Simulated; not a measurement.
# Eu2Cu2Ga6, PBE: a self-consistent calculation at fixed positions

Program: an electronic-structure code (development build), plane waves with its own PAW datasets. The cell matches entry 4344616 of the Crystallography Open Database, at 1.022 times its volume per atom.

## Input

Lengths are in Å, energies in eV and positions fractional. Keys for the starting density, mixing and convergence are left out.

```yaml
crystal:
  lattice:
    - [0.0, 0.0, 10.76865362]
    - [-4.2903159, 4.2903159, 0.0]
    - [2.14515795, 2.14515795, -5.38432681]
  atoms:
    - { symbol: Eu, position: [0.1352, 0.0, 0.0], spin: 7.0 }
    - { symbol: Eu, position: [0.6352, 0.5, 0.0], spin: -7.0 }
    - { symbol: Cu, position: [0.02181, 0.5, 0.0], spin: 1.0 }
    - { symbol: Cu, position: [0.52181, 0.0, 0.0], spin: -1.0 }
    - { symbol: Ga, position: [0.134, 0.75, 0.5], spin: 0.0 }
    - { symbol: Ga, position: [0.634, 0.25, 0.5], spin: 0.0 }
    - { symbol: Ga, position: [0.134, 0.25, 0.5], spin: 0.0 }
    - { symbol: Ga, position: [0.634, 0.75, 0.5], spin: 0.0 }
    - { symbol: Ga, position: [0.25099, 0.5, 0.0], spin: 0.0 }
    - { symbol: Ga, position: [0.75099, 0.0, 0.0], spin: 0.0 }
kpoints:
  mp_grid: { grid: [4, 3, 6], shift: [0.0, 0.0, 0.0] }
magnetization:
  spin_polarized: true
scf:
  occupations: { method: fermi_dirac, width: 0.0256 }
hamiltonian:
  pseudopotentials: { kind: paw }
  xc: pbe
basis:
  ecutwfc: 420
```

## Result

- Free energy: -53485.7564 eV per cell, -5348.5756 eV per atom (its zero depends on the PAW datasets)
- Energy extrapolated to zero smearing: -53485.7525 eV per cell
- Valence electrons: 150
- k-points at the start of the run: 28
- Spin: collinear
- Total spin moment of the cell: about 0.0 μB

Electrons near each atom are the smooth valence density's integral over a sphere (radii in Å: Eu 1.40, Cu 1.40, Ga 1.40). The spheres may overlap, only waves up to 11 Å⁻¹ are summed, and the values aren't ionic charges. The spin moments are the program's own, from other spheres that don't overlap.

| Atom | Electrons | Spin moment, μB |
|---|---|---|
| Eu 1 | 14.78 | 6.74 |
| Eu 2 | 14.78 | -6.74 |
| Cu 3 | 18.57 | 0.00 |
| Cu 4 | 18.57 | 0.00 |
| Ga 5 | 12.05 | 0.00 |
| Ga 6 | 12.05 | 0.00 |
| Ga 7 | 12.05 | 0.00 |
| Ga 8 | 12.05 | 0.00 |
| Ga 9 | 12.23 | -0.01 |
| Ga 10 | 12.23 | 0.01 |

Long-wave Fourier components of the smooth valence density, as its integral over the cell times exp(-iG·r), in electrons:

| h k l | d, Å | Re | Im |
|---|---|---|---|
| 2 0 -1 | 5.384 | 12.3 | 8.71 |
| 1 1 0 | 3.986 | -16.3 | 7.33 |
| 1 1 -1 | 3.986 | -16.3 | 7.33 |
| 1 -1 0 | 3.986 | -16.3 | 7.33 |
| 1 -1 -1 | 3.986 | -16.3 | 7.33 |
| 0 0 1 | 3.034 | 30.4 | 0.00 |
| 0 2 0 | 3.034 | 30.4 | 0.00 |
| 3 1 -2 | 2.753 | -40.8 | -16.2 |
| 3 1 -1 | 2.753 | -40.8 | -16.2 |
| 3 -1 -2 | 2.753 | -40.8 | -16.2 |
| 3 -1 -1 | 2.753 | -40.8 | -16.2 |
| 4 0 -2 | 2.692 | -9.44 | -2.77 |
| 2 0 0 | 2.643 | 3.40 | -57.7 |
| 2 0 -2 | 2.643 | 3.39 | -57.7 |

This state isn't known to be the ground state.
